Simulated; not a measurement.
# Rb2F8Au2, a composed functional: a self-consistent calculation at fixed positions

Program: an electronic-structure code (development build), plane waves with its own PAW datasets. The cell is a known structure type with other elements put in, at an estimated volume, with no exact symmetry. It was generated, and needn't be a real material.

## Input

Lengths are in Å, energies in eV and positions fractional. Keys for the starting density, mixing and convergence are left out.

```yaml
crystal:
  lattice:
    - [-0.17800895, 5.97728149, 0.00471142]
    - [6.12771647, -0.17800895, 0.12000686]
    - [2.85979844, 2.89511997, -5.76852999]
  atoms:
    - { symbol: Rb, position: [0.250938, 0.263124, 0.486673] }
    - { symbol: Rb, position: [0.742151, 0.742078, 0.519146] }
    - { symbol: F, position: [0.768905, 0.286566, 0.749813] }
    - { symbol: F, position: [0.275554, 0.484816, 0.761486] }
    - { symbol: F, position: [0.383082, 0.901543, 0.811552] }
    - { symbol: F, position: [0.972883, 0.777145, 0.797317] }
    - { symbol: F, position: [0.705986, 0.550755, 0.24197] }
    - { symbol: F, position: [0.203802, 0.746079, 0.236367] }
    - { symbol: F, position: [0.068977, 0.22669, 0.204049] }
    - { symbol: F, position: [0.543335, 0.020337, 0.238202] }
    - { symbol: Au, position: [0.478982, 0.99955, 0.040134] }
    - { symbol: Au, position: [0.023719, 0.506678, 0.972417] }
kpoints:
  mp_grid: { grid: [4, 3, 3], shift: [0.5, 0.5, 0.0] }
magnetization:
  spin_polarized: false
scf:
  occupations: { method: gaussian, width: 0.1355 }
  lower_state_search: "off"
hamiltonian:
  pseudopotentials: { kind: paw }
  xc: { exchange: slater, correlation: lyp }
basis:
  ecutwfc: 420
```

## Result

- Free energy: -38049.6439 eV per cell, -3170.8037 eV per atom (its zero depends on the PAW datasets)
- Energy extrapolated to zero smearing: -38049.6439 eV per cell
- Valence electrons: 112
- k-points at the start of the run: 18
- Spin: not polarised

Electrons near each atom are the smooth valence density's integral over a sphere (radii in Å: Rb 1.40, F 0.96, Au 1.40). The spheres may overlap, only waves up to 11 Å⁻¹ are summed, and the values aren't ionic charges.

| Atom | Electrons |
|---|---|
| Rb 1 | 7.45 |
| Rb 2 | 7.46 |
| F 3 | 6.59 |
| F 4 | 6.86 |
| F 5 | 6.59 |
| F 6 | 6.75 |
| F 7 | 6.58 |
| F 8 | 6.72 |
| F 9 | 6.63 |
| F 10 | 6.97 |
| Au 11 | 18.94 |
| Au 12 | 18.81 |

Long-wave Fourier components of the smooth valence density, as its integral over the cell times exp(-iG·r), in electrons:

| h k l | d, Å | Re | Im |
|---|---|---|---|
| 0 0 1 | 5.827 | 25.9 | -1.44 |
| 0 1 0 | 5.506 | -1.40 | 5.23 |
| 0 1 1 | 5.330 | 0.31 | -6.71 |
| 1 0 0 | 5.320 | 0.64 | -8.49 |
| 1 0 1 | 5.306 | 2.50 | 1.38 |
| 1 -1 0 | 4.404 | -31.1 | -1.88 |
| 1 1 1 | 4.152 | -29.5 | 6.74 |
| 1 -1 1 | 3.558 | -37.1 | -2.82 |
| 1 -1 -1 | 3.470 | -35.4 | 0.83 |
| 1 1 0 | 3.429 | -31.9 | -2.89 |
| 0 1 -1 | 3.339 | 4.50 | 10.1 |
| 1 1 2 | 3.336 | -39.7 | 4.85 |
| 1 0 -1 | 3.261 | 0.74 | -12.4 |
| 1 0 2 | 3.251 | 3.29 | 6.94 |

This state isn't known to be the ground state.
